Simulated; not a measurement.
# Cl4Ru, HSE06: a self-consistent calculation at fixed positions

Program: an electronic-structure code (development build), plane waves with its own PAW datasets. The cell is a known structure type with other elements put in, then strained and with its atoms displaced. It was generated, and needn't be a real material.

## Input

Lengths are in Å, energies in eV and positions fractional. Keys for the starting density, mixing and convergence are left out.

```yaml
crystal:
  lattice:
    - [3.905588, 4.09983, 0.002352]
    - [3.911581, -4.105537, 0.005209]
    - [-0.003395, 0.001221, -3.502646]
  atoms:
    - { symbol: Cl, position: [0.175993, 0.831796, 0.473453] }
    - { symbol: Cl, position: [0.821173, 0.212014, 0.497918] }
    - { symbol: Ru, position: [0.017624, 0.007406, 0.001006] }
    - { symbol: Cl, position: [0.290287, 0.26939, 0.981765] }
    - { symbol: Cl, position: [0.74273, 0.711657, 0.002454] }
kpoints:
  mp_grid: { grid: [2, 2, 4], shift: [0, 0, 0] }
magnetization:
  spin_polarized: false
scf:
  occupations: { method: fermi_dirac }
hamiltonian:
  pseudopotentials: { kind: paw }
  xc: hse06
basis:
  ecutwfc: 420
```

## Result

The hybrid ran on the mesh above. Its free energy and density were then corrected to a 3×3×5 mesh, by adding the change that a PBE run showed between the two meshes.

- Free energy: -10202.2379 eV per cell, -2040.4476 eV per atom (its zero depends on the PAW datasets)
- Valence electrons: 44
- k-points at the start of the run: 12
- Spin: not polarised

Electrons near each atom are the smooth valence density's integral over a sphere (radii in Å: Cl 1.28, Ru 1.40). The spheres may overlap, only waves up to 11 Å⁻¹ are summed, and the values aren't ionic charges.

| Atom | Electrons |
|---|---|
| Cl 1 | 6.45 |
| Cl 2 | 6.26 |
| Ru 3 | 15.65 |
| Cl 4 | 6.35 |
| Cl 5 | 6.25 |

Long-wave Fourier components of the smooth valence density, as the integral over the cell of the density times exp(-iG·r), in electrons:

| h k l | d, Å | Re | Im |
|---|---|---|---|
| 0 1 0 | 5.664 | 15.6 | -1.32 |
| 1 0 0 | 5.656 | 16.8 | -1.19 |
| 1 -1 0 | 4.103 | 14.9 | -3.22 |
| 1 1 0 | 3.909 | 11.5 | -2.62 |
| 0 0 1 | 3.503 | 10.7 | -0.44 |
| 0 1 -1 | 2.982 | 4.88 | 0.31 |
| 1 0 -1 | 2.979 | 5.48 | -0.57 |
| 1 0 1 | 2.977 | 5.38 | -1.46 |
| 0 1 1 | 2.977 | 6.64 | -0.45 |
| 0 2 0 | 2.832 | -1.35 | -0.32 |
| 2 0 0 | 2.828 | -0.98 | -0.83 |
| 1 -1 1 | 2.665 | 17.8 | -0.47 |
| 1 -1 -1 | 2.663 | 18.0 | -1.46 |
| 1 1 -1 | 2.611 | -2.34 | 0.45 |

This state isn't known to be the ground state.
